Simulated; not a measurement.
# Mg11F24, PBE: a self-consistent calculation at fixed positions

Program: an electronic-structure code (development build), plane waves with its own PAW datasets. The cell is a crystal's, with a point defect. It was generated, and needn't be a real material.

## Input

Lengths are in Å, energies in eV and positions fractional. Keys for the starting density, mixing and convergence are left out.

```yaml
crystal:
  lattice:
    - [4.65103907, 4.65103907, 0.0]
    - [-4.65103907, 4.65103907, 0.0]
    - [0.0, 0.0, 9.20905737]
  atoms:
    - { symbol: Mg, position: [0.0, 0.0, 0.333333333] }
    - { symbol: Mg, position: [0.0, 0.0, 0.666666667] }
    - { symbol: Mg, position: [0.5, 0.5, 0.0] }
    - { symbol: Mg, position: [0.5, 0.5, 0.333333333] }
    - { symbol: Mg, position: [0.5, 0.5, 0.666666667] }
    - { symbol: Mg, position: [0.5, 0.0, 0.166666667] }
    - { symbol: Mg, position: [0.5, 0.0, 0.5] }
    - { symbol: Mg, position: [0.5, 0.0, 0.833333333] }
    - { symbol: Mg, position: [0.0, 0.5, 0.166666667] }
    - { symbol: Mg, position: [0.0, 0.5, 0.5] }
    - { symbol: Mg, position: [0.0, 0.5, 0.833333333] }
    - { symbol: F, position: [0.304, 0.0, 0.0], spin: 0.1667 }
    - { symbol: F, position: [0.304, 0.0, 0.333333333] }
    - { symbol: F, position: [0.304, 0.0, 0.666666667] }
    - { symbol: F, position: [0.804, 0.5, 0.0] }
    - { symbol: F, position: [0.804, 0.5, 0.333333333] }
    - { symbol: F, position: [0.804, 0.5, 0.666666667] }
    - { symbol: F, position: [0.696, 0.0, 0.0], spin: 0.1667 }
    - { symbol: F, position: [0.696, 0.0, 0.333333333] }
    - { symbol: F, position: [0.696, 0.0, 0.666666667] }
    - { symbol: F, position: [0.196, 0.5, 0.0] }
    - { symbol: F, position: [0.196, 0.5, 0.333333333] }
    - { symbol: F, position: [0.196, 0.5, 0.666666667] }
    - { symbol: F, position: [0.5, 0.696, 0.166666667] }
    - { symbol: F, position: [0.5, 0.696, 0.5] }
    - { symbol: F, position: [0.5, 0.696, 0.833333333] }
    - { symbol: F, position: [0.0, 0.196, 0.166666667], spin: 0.1667 }
    - { symbol: F, position: [0.0, 0.196, 0.5] }
    - { symbol: F, position: [0.0, 0.196, 0.833333333], spin: 0.1667 }
    - { symbol: F, position: [0.5, 0.304, 0.166666667] }
    - { symbol: F, position: [0.5, 0.304, 0.5] }
    - { symbol: F, position: [0.5, 0.304, 0.833333333] }
    - { symbol: F, position: [0.0, 0.804, 0.166666667], spin: 0.1667 }
    - { symbol: F, position: [0.0, 0.804, 0.5] }
    - { symbol: F, position: [0.0, 0.804, 0.833333333], spin: 0.1667 }
kpoints:
  mp_grid: { grid: [3, 3, 2], shift: [0.0, 0.0, 0.0] }
magnetization:
  spin_polarized: true
scf:
  occupations: { method: fermi_dirac, width: 0.0647 }
hamiltonian:
  pseudopotentials: { kind: paw }
  xc: pbe
basis:
  ecutwfc: 420
total_charge: -1
```

## Result

- Free energy: -40607.7036 eV per cell, -1160.2201 eV per atom (its zero depends on the PAW datasets)
- Energy extrapolated to zero smearing: -40607.6384 eV per cell
- Valence electrons: 279
- k-points at the start of the run: 8
- Spin: collinear

Electrons near each atom are the smooth valence density's integral over a sphere (radii in Å: Mg 1.40, F 0.96). The spheres may overlap, only waves up to 11 Å⁻¹ are summed, and the values aren't ionic charges. The spin moments are the program's own, from other spheres that don't overlap.

| Atom | Electrons | Spin moment, μB |
|---|---|---|
| Mg 1 | 9.80 | 0.00 |
| Mg 2 | 9.80 | 0.00 |
| Mg 3 | 9.81 | 0.00 |
| Mg 4 | 9.81 | 0.00 |
| Mg 5 | 9.81 | 0.00 |
| Mg 6 | 9.81 | 0.00 |
| Mg 7 | 9.82 | 0.00 |
| Mg 8 | 9.81 | 0.00 |
| Mg 9 | 9.82 | 0.00 |
| Mg 10 | 9.81 | 0.00 |
| Mg 11 | 9.82 | 0.00 |
| F 12 | 6.65 | 0.20 |
| F 13 | 6.78 | 0.00 |
| F 14 | 6.78 | 0.00 |
| F 15 | 6.78 | 0.01 |
| F 16 | 6.78 | 0.00 |
| F 17 | 6.78 | 0.00 |
| F 18 | 6.65 | 0.20 |
| F 19 | 6.78 | 0.00 |
| F 20 | 6.78 | 0.00 |
| F 21 | 6.78 | 0.01 |
| F 22 | 6.78 | 0.00 |
| F 23 | 6.78 | 0.00 |
| F 24 | 6.78 | 0.00 |
| F 25 | 6.78 | 0.00 |
| F 26 | 6.78 | 0.00 |
| F 27 | 6.69 | 0.12 |
| F 28 | 6.78 | 0.00 |
| F 29 | 6.69 | 0.12 |
| F 30 | 6.78 | 0.00 |
| F 31 | 6.78 | 0.00 |
| F 32 | 6.78 | 0.00 |
| F 33 | 6.69 | 0.12 |
| F 34 | 6.78 | 0.00 |
| F 35 | 6.69 | 0.12 |

Long-wave Fourier components of the smooth valence density, as its integral over the cell times exp(-iG·r), in electrons:

| h k l | d, Å | Re | Im |
|---|---|---|---|
| 0 0 1 | 9.209 | -9.11 | 0.00 |
| 0 1 0 | 6.578 | -8.77 | 0.00 |
| 1 0 0 | 6.578 | -8.64 | 0.00 |
| 0 1 1 | 5.353 | -8.45 | 0.00 |
| 0 1 -1 | 5.353 | -8.45 | 0.00 |
| 1 0 1 | 5.353 | -8.38 | 0.00 |
| 1 0 -1 | 5.353 | -8.38 | 0.00 |
| 1 1 0 | 4.651 | -8.15 | 0.00 |
| 1 -1 0 | 4.651 | -8.15 | 0.00 |
| 0 0 2 | 4.604 | -8.17 | 0.00 |
| 1 1 1 | 4.152 | -7.89 | 0.00 |
| 1 1 -1 | 4.152 | -7.89 | 0.00 |
| 1 -1 1 | 4.152 | -7.89 | 0.00 |
| 1 -1 -1 | 4.152 | -7.89 | 0.00 |

This state isn't known to be the ground state.
